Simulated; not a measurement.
# Pb2O2Sr6Ca5Sn15, r2SCAN: a self-consistent calculation at fixed positions

Program: an electronic-structure code (development build), plane waves with its own PAW datasets. The cell is a stack of two films. It was generated, and needn't be a real material.

## Input

Lengths are in Å, energies in eV and positions fractional. Keys for the starting density, mixing and convergence are left out.

```yaml
crystal:
  lattice:
    - [4.780851, -0.065857, 0.174429]
    - [-0.065857, 5.037402, -0.062806]
    - [1.171557, -0.421839, 32.618131]
  atoms:
    - { symbol: Pb, position: [0.701005, 0.283532, 0.04374] }
    - { symbol: Pb, position: [0.701152, 0.285074, 0.208451] }
    - { symbol: O, position: [0.202275, 0.786008, 0.127568] }
    - { symbol: O, position: [0.212066, 0.773597, 0.293484] }
    - { symbol: Sr, position: [0.207918, 0.2707, 0.12685] }
    - { symbol: Sr, position: [0.20634, 0.282382, 0.294012] }
    - { symbol: Sr, position: [0.20897, 0.786245, 0.043533] }
    - { symbol: Sr, position: [0.210436, 0.783312, 0.207783] }
    - { symbol: Sr, position: [0.710622, 0.781549, 0.124872] }
    - { symbol: Sr, position: [0.690213, 0.771012, 0.296614] }
    - { symbol: Ca, position: [0.531144, 0.058106, 0.370934] }
    - { symbol: Ca, position: [0.526848, 0.060957, 0.502448] }
    - { symbol: Ca, position: [0.543352, 0.04005, 0.632973] }
    - { symbol: Ca, position: [0.55144, 0.052952, 0.762714] }
    - { symbol: Ca, position: [0.517595, 0.055923, 0.893918] }
    - { symbol: Sn, position: [0.049439, 0.556762, 0.369595] }
    - { symbol: Sn, position: [0.031459, 0.557008, 0.50003] }
    - { symbol: Sn, position: [0.022822, 0.552927, 0.631862] }
    - { symbol: Sn, position: [0.033015, 0.544829, 0.763449] }
    - { symbol: Sn, position: [0.032418, 0.554811, 0.89416] }
    - { symbol: Sn, position: [0.526034, 0.530446, 0.436219] }
    - { symbol: Sn, position: [0.53352, 0.542954, 0.56529] }
    - { symbol: Sn, position: [0.53493, 0.555392, 0.695159] }
    - { symbol: Sn, position: [0.527938, 0.544017, 0.827466] }
    - { symbol: Sn, position: [0.539008, 0.55333, 0.958591] }
    - { symbol: Sn, position: [0.030984, 0.046514, 0.435147] }
    - { symbol: Sn, position: [0.03953, 0.053095, 0.567731] }
    - { symbol: Sn, position: [0.027612, 0.053795, 0.697148] }
    - { symbol: Sn, position: [0.029133, 0.048669, 0.828711] }
    - { symbol: Sn, position: [0.041235, 0.049429, 0.959776] }
kpoints:
  mp_grid: { grid: [4, 4, 1], shift: [0.5, 0.0, 0.0] }
magnetization:
  spin_polarized: false
scf:
  occupations: { method: methfessel_paxton, width: 0.0124 }
  lower_state_search: "off"
hamiltonian:
  pseudopotentials: { kind: paw }
  xc: r2scan
total_charge: 2
basis:
  ecutwfc: 500
```

## Result

- Free energy: -146030.5477 eV per cell, -4867.6849 eV per atom (its zero depends on the PAW datasets)
- Energy extrapolated to zero smearing: -146030.5474 eV per cell
- Valence electrons: 358
- k-points at the start of the run: 8
- Spin: not polarised

Electrons near each atom are the smooth valence density's integral over a sphere (radii in Å: Pb 1.40, O 0.95, Sr 1.40, Ca 1.40, Sn 1.40). The spheres may overlap, only waves up to 11 Å⁻¹ are summed, and the values aren't ionic charges.

| Atom | Electrons |
|---|---|
| Pb 1 | 12.10 |
| Pb 2 | 12.15 |
| O 3 | 5.70 |
| O 4 | 5.67 |
| Sr 5 | 8.10 |
| Sr 6 | 8.15 |
| Sr 7 | 8.04 |
| Sr 8 | 8.04 |
| Sr 9 | 8.15 |
| Sr 10 | 8.19 |
| Ca 11 | 8.49 |
| Ca 12 | 8.47 |
| Ca 13 | 8.48 |
| Ca 14 | 8.47 |
| Ca 15 | 8.47 |
| Sn 16 | 12.26 |
| Sn 17 | 12.18 |
| Sn 18 | 12.18 |
| Sn 19 | 12.17 |
| Sn 20 | 12.17 |
| Sn 21 | 12.19 |
| Sn 22 | 12.19 |
| Sn 23 | 12.19 |
| Sn 24 | 12.19 |
| Sn 25 | 12.15 |
| Sn 26 | 12.19 |
| Sn 27 | 12.19 |
| Sn 28 | 12.20 |
| Sn 29 | 12.19 |
| Sn 30 | 12.14 |

Long-wave Fourier components of the smooth valence density, as its integral over the cell times exp(-iG·r), in electrons:

| h k l | d, Å | Re | Im |
|---|---|---|---|
| 0 0 1 | 32.547 | -15.7 | 24.5 |
| 0 0 2 | 16.273 | 4.81 | 9.26 |
| 0 0 3 | 10.849 | -4.57 | -0.77 |
| 0 0 4 | 8.137 | -7.46 | 6.49 |
| 0 0 5 | 6.509 | -1.34 | 3.28 |
| 0 0 6 | 5.425 | -1.89 | 4.84 |
| 0 1 0 | 5.035 | -16.6 | 7.07 |
| 0 1 -1 | 4.994 | 3.14 | 2.49 |
| 0 1 1 | 4.958 | 8.42 | -8.27 |
| 0 1 -2 | 4.843 | 1.11 | 0.26 |
| 0 1 2 | 4.778 | -2.47 | -9.80 |
| 1 0 0 | 4.770 | 16.0 | -7.69 |
| 1 0 1 | 4.769 | -11.5 | 8.93 |
| 1 0 -1 | 4.672 | 0.81 | -2.58 |

This state isn't known to be the ground state.
